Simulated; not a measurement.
# Zr4As8, a composed functional: a self-consistent calculation at fixed positions

Program: an electronic-structure code (development build), plane waves with its own PAW datasets. The cell is a slab in vacuum. It was generated, and needn't be a real material.

## Input

Lengths are in Å, energies in eV and positions fractional. Keys for the starting density, mixing and convergence are left out.

```yaml
crystal:
  lattice:
    - [8.859455, 0.0, 0.0]
    - [0.012921, 6.797715, 0.0]
    - [0.0, 0.0, 19.49429789]
  atoms:
    - { symbol: Zr, position: [0.817861, 0.187285, 0.55794064] }
    - { symbol: Zr, position: [0.148398, 0.800116, 0.45221852] }
    - { symbol: Zr, position: [0.373162, 0.281329, 0.43602494] }
    - { symbol: Zr, position: [0.65607, 0.751654, 0.54066218] }
    - { symbol: As, position: [0.114373, 0.082209, 0.54209251] }
    - { symbol: As, position: [0.814768, 0.935972, 0.45935917] }
    - { symbol: As, position: [0.655854, 0.3423, 0.44285119] }
    - { symbol: As, position: [0.320609, 0.541893, 0.56397506] }
    - { symbol: As, position: [0.570059, 0.079918, 0.54332682] }
    - { symbol: As, position: [0.430813, 0.905909, 0.44865208] }
    - { symbol: As, position: [0.033757, 0.393498, 0.45332927] }
    - { symbol: As, position: [0.962069, 0.659478, 0.55940202] }
kpoints:
  mp_grid: { grid: [2, 3, 1], shift: [0.5, 0.0, 0.0] }
magnetization:
  spin_polarized: false
scf:
  occupations: { method: fermi_dirac }
  lower_state_search: "off"
hamiltonian:
  pseudopotentials: { kind: paw }
  xc:
    exchange: { pbe: { weight: 1.0, kappa: 0.911, mu: 0.1899 } }
    correlation: pbesol
efield:
  axis: 3
  dipole_correction: true
basis:
  ecutwfc: 420
```

## Result

- Free energy: -55479.2489 eV per cell, -4623.2707 eV per atom (its zero depends on the PAW datasets)
- Energy extrapolated to zero smearing: -55479.0699 eV per cell
- Valence electrons: 168
- k-points at the start of the run: 3
- Spin: not polarised

Electrons near each atom are the smooth valence density's integral over a sphere (radii in Å: Zr 1.40, As 1.40). The spheres may overlap, only waves up to 11 Å⁻¹ are summed, and the values aren't ionic charges.

| Atom | Electrons |
|---|---|
| Zr 1 | 10.21 |
| Zr 2 | 9.98 |
| Zr 3 | 9.96 |
| Zr 4 | 10.20 |
| As 5 | 13.93 |
| As 6 | 14.14 |
| As 7 | 13.99 |
| As 8 | 13.64 |
| As 9 | 14.53 |
| As 10 | 14.17 |
| As 11 | 13.80 |
| As 12 | 13.84 |

Long-wave Fourier components of the smooth valence density, as its integral over the cell times exp(-iG·r), in electrons:

| h k l | d, Å | Re | Im |
|---|---|---|---|
| 0 0 1 | 19.494 | -157 | 0.24 |
| 0 0 2 | 9.747 | 127 | -0.31 |
| 1 0 0 | 8.859 | 1.52 | 5.55 |
| 1 0 1 | 8.066 | -3.41 | -1.22 |
| 1 0 -1 | 8.066 | -0.17 | -10.1 |
| 0 1 0 | 6.798 | 14.3 | -4.65 |
| 1 0 2 | 6.556 | 5.17 | -1.68 |
| 1 0 -2 | 6.556 | -0.28 | 13.7 |
| 0 0 3 | 6.498 | -84.2 | 0.07 |
| 0 1 1 | 6.419 | -19.6 | 2.76 |
| 0 1 -1 | 6.419 | -9.52 | 5.41 |
| 0 1 2 | 5.576 | 23.7 | -0.47 |
| 0 1 -2 | 5.576 | 6.28 | -4.66 |
| 1 1 0 | 5.398 | -4.75 | 18.7 |

This state isn't known to be the ground state.
